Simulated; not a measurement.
# YSi2Rh2, revPBE +U with spin-orbit coupling: a self-consistent calculation at fixed positions

Program: an electronic-structure code (development build), plane waves with its own PAW datasets. The cell is a known structure type with other elements put in, at an estimated volume. It was generated, and needn't be a real material.

## Input

Lengths are in Å, energies in eV and positions fractional. Keys for the starting density, mixing and convergence are left out.

```yaml
crystal:
  lattice:
    - [0.0, 4.035925, 0.0]
    - [4.035925, 0.0, 0.0]
    - [2.017963, 2.017963, -5.020069]
  atoms:
    - { symbol: "Y", position: [0.0, 0.0, 0.0] }
    - { symbol: Si, position: [0.378, 0.378, 0.244] }
    - { symbol: Si, position: [0.622, 0.622, 0.756] }
    - { symbol: Rh, position: [0.75, 0.25, 0.5] }
    - { symbol: Rh, position: [0.25, 0.75, 0.5] }
kpoints:
  mp_grid: { grid: [5, 5, 4], shift: [0.5, 0.5, 0.0] }
magnetization:
  noncollinear: true
  spin_orbit: true
scf:
  occupations: { method: fermi_dirac }
hamiltonian:
  pseudopotentials: { kind: paw_fr }
  xc: revpbe
  hubbard:
    projectors: all-electron-ortho-atomic
    sites: [{ species: Rh, l: d, u_eff: 6.37 }]
basis:
  ecutwfc: 420
```

## Result

- Free energy: -17947.9433 eV per cell, -3589.5887 eV per atom (its zero depends on the PAW datasets)
- Energy extrapolated to zero smearing: -17947.9069 eV per cell
- Valence electrons: 53
- k-points at the start of the run: 33
- Spin: spinor wavefunctions, with every site's spin moment under 0.01 μB

Electrons near each atom are the smooth valence density's integral over a sphere (radii in Å: Y 1.40, Si 1.40, Rh 1.40). The spheres may overlap, only waves up to 11 Å⁻¹ are summed, and the values aren't ionic charges.

| Atom | Electrons |
|---|---|
| Y 1 | 8.81 |
| Si 2 | 3.81 |
| Si 3 | 3.81 |
| Rh 4 | 16.73 |
| Rh 5 | 16.73 |

Eigenvalues of the Hubbard occupation matrices (spin and orbital together):

- Rh 4 4d: 0.77 0.77 0.86 0.86 0.88 0.88 0.89 0.89 0.91 0.91
- Rh 5 4d: 0.77 0.77 0.86 0.86 0.88 0.88 0.89 0.89 0.91 0.91

Long-wave Fourier components of the smooth valence density, as its integral over the cell times exp(-iG·r), in electrons:

| h k l | d, Å | Re | Im |
|---|---|---|---|
| 0 0 1 | 5.020 | -20.5 | 0.00 |
| 0 1 0 | 3.745 | 4.00 | 0.00 |
| 0 1 1 | 3.745 | 3.99 | 0.00 |
| 1 0 0 | 3.745 | 4.00 | 0.00 |
| 1 0 1 | 3.745 | 3.99 | 0.00 |
| 1 -1 0 | 2.854 | -14.1 | 0.00 |
| 1 1 1 | 2.854 | -14.1 | 0.00 |
| 0 1 2 | 2.576 | 5.06 | 0.00 |
| 0 1 -1 | 2.576 | 5.07 | 0.00 |
| 1 0 2 | 2.576 | 5.06 | 0.00 |
| 1 0 -1 | 2.576 | 5.07 | 0.00 |
| 0 0 2 | 2.510 | 21.1 | 0.00 |
| 1 1 2 | 2.481 | 22.0 | 0.00 |
| 1 -1 1 | 2.481 | 22.0 | 0.00 |

This state isn't known to be the ground state.
